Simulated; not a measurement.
# P2Mg4C6, PBE: a self-consistent calculation at fixed positions

Program: an electronic-structure code (development build), plane waves with its own PAW datasets. The cell is a known structure type with other elements put in, then strained and with its atoms displaced. It was generated, and needn't be a real material.

## Input

Lengths are in Å, energies in eV and positions fractional. Keys for the starting density, mixing and convergence are left out.

```yaml
crystal:
  lattice:
    - [5.01958, 2.884592, 0.075249]
    - [5.020314, -2.885864, -0.003935]
    - [-0.034659, -0.066649, -4.591193]
  atoms:
    - { symbol: P, position: [0.364455, 0.637236, 0.99482] }
    - { symbol: P, position: [0.638537, 0.365605, 0.494057] }
    - { symbol: Mg, position: [0.99096, 0.346879, 0.067416] }
    - { symbol: Mg, position: [0.0131, 0.648507, 0.564652] }
    - { symbol: Mg, position: [0.655288, 0.019431, 0.063553] }
    - { symbol: Mg, position: [0.345374, 0.98428, 0.555488] }
    - { symbol: C, position: [0.325878, 0.671128, 0.61795] }
    - { symbol: C, position: [0.683879, 0.3209, 0.117912] }
    - { symbol: C, position: [0.902164, 0.396219, 0.597148] }
    - { symbol: C, position: [0.093693, 0.599454, 0.097683] }
    - { symbol: C, position: [0.602921, 0.102865, 0.597372] }
    - { symbol: C, position: [0.400011, 0.903275, 0.090881] }
kpoints:
  mp_grid: { grid: [4, 4, 4], shift: [0.5, 0.5, 0.5] }
magnetization:
  spin_polarized: false
scf:
  occupations: { method: fermi_dirac }
  lower_state_search: "off"
hamiltonian:
  pseudopotentials: { kind: paw }
  xc: pbe
basis:
  ecutwfc: 420
```

## Result

- Free energy: -10698.4542 eV per cell, -891.5379 eV per atom (its zero depends on the PAW datasets)
- Energy extrapolated to zero smearing: -10698.3494 eV per cell
- Valence electrons: 74
- k-points at the start of the run: 32
- Spin: not polarised

Electrons near each atom are the smooth valence density's integral over a sphere (radii in Å: P 1.39, Mg 1.40, C 1.06). The spheres may overlap, only waves up to 11 Å⁻¹ are summed, and the values aren't ionic charges.

| Atom | Electrons |
|---|---|
| P 1 | 6.33 |
| P 2 | 6.51 |
| Mg 3 | 10.02 |
| Mg 4 | 9.94 |
| Mg 5 | 9.95 |
| Mg 6 | 9.84 |
| C 7 | 4.19 |
| C 8 | 4.18 |
| C 9 | 3.98 |
| C 10 | 3.90 |
| C 11 | 3.92 |
| C 12 | 3.93 |

Long-wave Fourier components of the smooth valence density, as its integral over the cell times exp(-iG·r), in electrons:

| h k l | d, Å | Re | Im |
|---|---|---|---|
| 1 1 0 | 5.019 | -7.84 | -0.08 |
| 0 1 0 | 5.003 | -0.39 | -0.56 |
| 1 0 0 | 5.000 | 0.34 | 0.06 |
| 0 0 1 | 4.590 | -0.14 | -0.44 |
| 1 0 -1 | 3.436 | -4.74 | 7.87 |
| 1 1 -1 | 3.412 | 0.34 | 0.22 |
| 0 1 1 | 3.411 | -5.04 | -8.18 |
| 1 1 1 | 3.363 | -0.31 | 0.79 |
| 0 1 -1 | 3.353 | 5.50 | -7.51 |
| 1 0 1 | 3.329 | 4.87 | 7.70 |
| 1 2 0 | 2.895 | -14.7 | -0.06 |
| 2 1 0 | 2.894 | -17.2 | 0.40 |
| 1 -1 0 | 2.884 | -31.0 | 0.27 |
| 2 2 0 | 2.510 | -13.0 | 0.08 |

This state isn't known to be the ground state.
